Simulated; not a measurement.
# Ga4Tb4N4, PBE: a self-consistent calculation at fixed positions

Program: an electronic-structure code (development build), plane waves with its own PAW datasets. The cell is disordered. It was generated, and needn't be a real material.

## Input

Lengths are in Å, energies in eV and positions fractional. Keys for the starting density, mixing and convergence are left out.

```yaml
crystal:
  lattice:
    - [5.730832, 0.92194, -0.596699]
    - [0.133331, 5.775309, -1.584167]
    - [-0.933066, 0.452043, 6.544205]
  atoms:
    - { symbol: Ga, position: [0.77395, 0.690752, 0.011099] }
    - { symbol: Ga, position: [0.932741, 0.3275, 0.821877] }
    - { symbol: Ga, position: [0.432482, 0.134223, 0.795294] }
    - { symbol: Ga, position: [0.33677, 0.825984, 0.504749] }
    - { symbol: Tb, position: [0.864041, 0.510659, 0.398164] }
    - { symbol: Tb, position: [0.257855, 0.62099, 0.832548] }
    - { symbol: Tb, position: [0.706018, 0.056468, 0.470303] }
    - { symbol: Tb, position: [0.197556, 0.105202, 0.152721] }
    - { symbol: "N", position: [0.508001, 0.745615, 0.192234] }
    - { symbol: "N", position: [0.024626, 0.8096, 0.272677] }
    - { symbol: "N", position: [0.613447, 0.491456, 0.658936] }
    - { symbol: "N", position: [0.698724, 0.773594, 0.706708] }
kpoints:
  mp_grid: { grid: [3, 3, 3], shift: [0.0, 0.0, 0.0] }
magnetization:
  spin_polarized: false
scf:
  occupations: { method: fermi_dirac }
  lower_state_search: "off"
hamiltonian:
  pseudopotentials: { kind: paw }
  xc: pbe
basis:
  ecutwfc: 420
```

## Result

- Free energy: -56422.6638 eV per cell, -4701.8886 eV per atom (its zero depends on the PAW datasets)
- Energy extrapolated to zero smearing: -56421.1536 eV per cell
- Valence electrons: 148
- k-points at the start of the run: 14
- Spin: not polarised

Electrons near each atom are the smooth valence density's integral over a sphere (radii in Å: Ga 1.40, Tb 1.40, N 1.02). The spheres may overlap, only waves up to 11 Å⁻¹ are summed, and the values aren't ionic charges.

| Atom | Electrons |
|---|---|
| Ga 1 | 12.32 |
| Ga 2 | 12.32 |
| Ga 3 | 12.00 |
| Ga 4 | 12.19 |
| Tb 5 | 17.00 |
| Tb 6 | 16.96 |
| Tb 7 | 17.00 |
| Tb 8 | 16.97 |
| N 9 | 4.67 |
| N 10 | 4.70 |
| N 11 | 4.67 |
| N 12 | 4.68 |

Long-wave Fourier components of the smooth valence density, as its integral over the cell times exp(-iG·r), in electrons:

| h k l | d, Å | Re | Im |
|---|---|---|---|
| 0 0 1 | 6.367 | -6.19 | 8.73 |
| 0 1 0 | 5.792 | 1.22 | 11.8 |
| 1 0 0 | 5.604 | 1.50 | 4.49 |
| 1 0 -1 | 4.688 | 1.84 | -5.75 |
| 0 1 -1 | 4.673 | -12.3 | 12.4 |
| 1 1 0 | 4.403 | -17.5 | -21.3 |
| 1 1 -1 | 4.205 | 4.94 | -12.5 |
| 0 1 1 | 3.979 | -2.79 | -15.4 |
| 1 0 1 | 3.849 | 11.9 | -31.9 |
| 1 -1 0 | 3.734 | -18.5 | -5.71 |
| 1 -1 -1 | 3.261 | 40.6 | 12.1 |
| 1 1 1 | 3.229 | -22.3 | 0.17 |
| 0 0 2 | 3.184 | -1.13 | 19.2 |
| 1 -1 1 | 3.183 | 11.9 | -19.3 |

This state isn't known to be the ground state.
